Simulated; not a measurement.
# Sb2Au2Na4, PBE: a self-consistent calculation at fixed positions

Program: an electronic-structure code (development build), plane waves with its own PAW datasets. The cell is disordered. It was generated, and needn't be a real material.

## Input

Lengths are in Å, energies in eV and positions fractional. Keys for the starting density, mixing and convergence are left out.

```yaml
crystal:
  lattice:
    - [5.545844, 0.610238, 0.066087]
    - [-0.297254, 6.871604, 0.098259]
    - [-0.336634, -1.431136, 5.481763]
  atoms:
    - { symbol: Sb, position: [0.146486, 0.446907, 0.111104] }
    - { symbol: Sb, position: [0.749296, 0.977577, 0.781187] }
    - { symbol: Au, position: [0.837132, 0.174485, 0.269016] }
    - { symbol: Au, position: [0.43764, 0.677048, 0.546807] }
    - { symbol: Na, position: [0.629553, 0.597927, 0.056659] }
    - { symbol: Na, position: [0.256277, 0.957753, 0.002155] }
    - { symbol: Na, position: [0.955282, 0.557121, 0.615618] }
    - { symbol: Na, position: [0.399491, 0.242439, 0.557437] }
kpoints:
  mp_grid: { grid: [3, 3, 3], shift: [0.5, 0.0, 0.5] }
magnetization:
  spin_polarized: false
scf:
  occupations: { method: fermi_dirac }
  lower_state_search: "off"
hamiltonian:
  pseudopotentials: { kind: paw }
  xc: pbe
basis:
  ecutwfc: 420
```

## Result

- Free energy: -45215.0532 eV per cell, -5651.8816 eV per atom (its zero depends on the PAW datasets)
- Energy extrapolated to zero smearing: -45215.0265 eV per cell
- Valence electrons: 104
- k-points at the start of the run: 14
- Spin: not polarised

Electrons near each atom are the smooth valence density's integral over a sphere (radii in Å: Sb 1.40, Au 1.40, Na 1.40). The spheres may overlap, only waves up to 11 Å⁻¹ are summed, and the values aren't ionic charges.

| Atom | Electrons |
|---|---|
| Sb 1 | 13.08 |
| Sb 2 | 13.07 |
| Au 3 | 17.73 |
| Au 4 | 17.78 |
| Na 5 | 8.31 |
| Na 6 | 8.30 |
| Na 7 | 8.39 |
| Na 8 | 8.29 |

Long-wave Fourier components of the smooth valence density, as the integral over the cell of the density times exp(-iG·r), in electrons:

| h k l | d, Å | Re | Im |
|---|---|---|---|
| 0 1 0 | 6.677 | -5.30 | -0.78 |
| 1 0 0 | 5.557 | -3.53 | 5.65 |
| 0 0 1 | 5.505 | -3.50 | -2.03 |
| 0 1 -1 | 4.833 | 25.6 | -10.4 |
| 1 1 0 | 4.381 | 5.55 | -1.55 |
| 1 -1 0 | 4.169 | -5.39 | 29.4 |
| 1 0 -1 | 4.037 | 12.6 | 10.7 |
| 0 1 1 | 3.834 | -11.7 | 3.99 |
| 1 1 -1 | 3.821 | 3.12 | 9.47 |
| 1 0 1 | 3.796 | 11.2 | -11.4 |
| 1 -1 1 | 3.494 | 10.9 | 1.43 |
| 0 2 0 | 3.338 | 8.18 | -20.1 |
| 0 2 -1 | 3.202 | 30.9 | 7.74 |
| 1 -1 -1 | 3.176 | -4.84 | -9.00 |

This state isn't known to be the ground state.
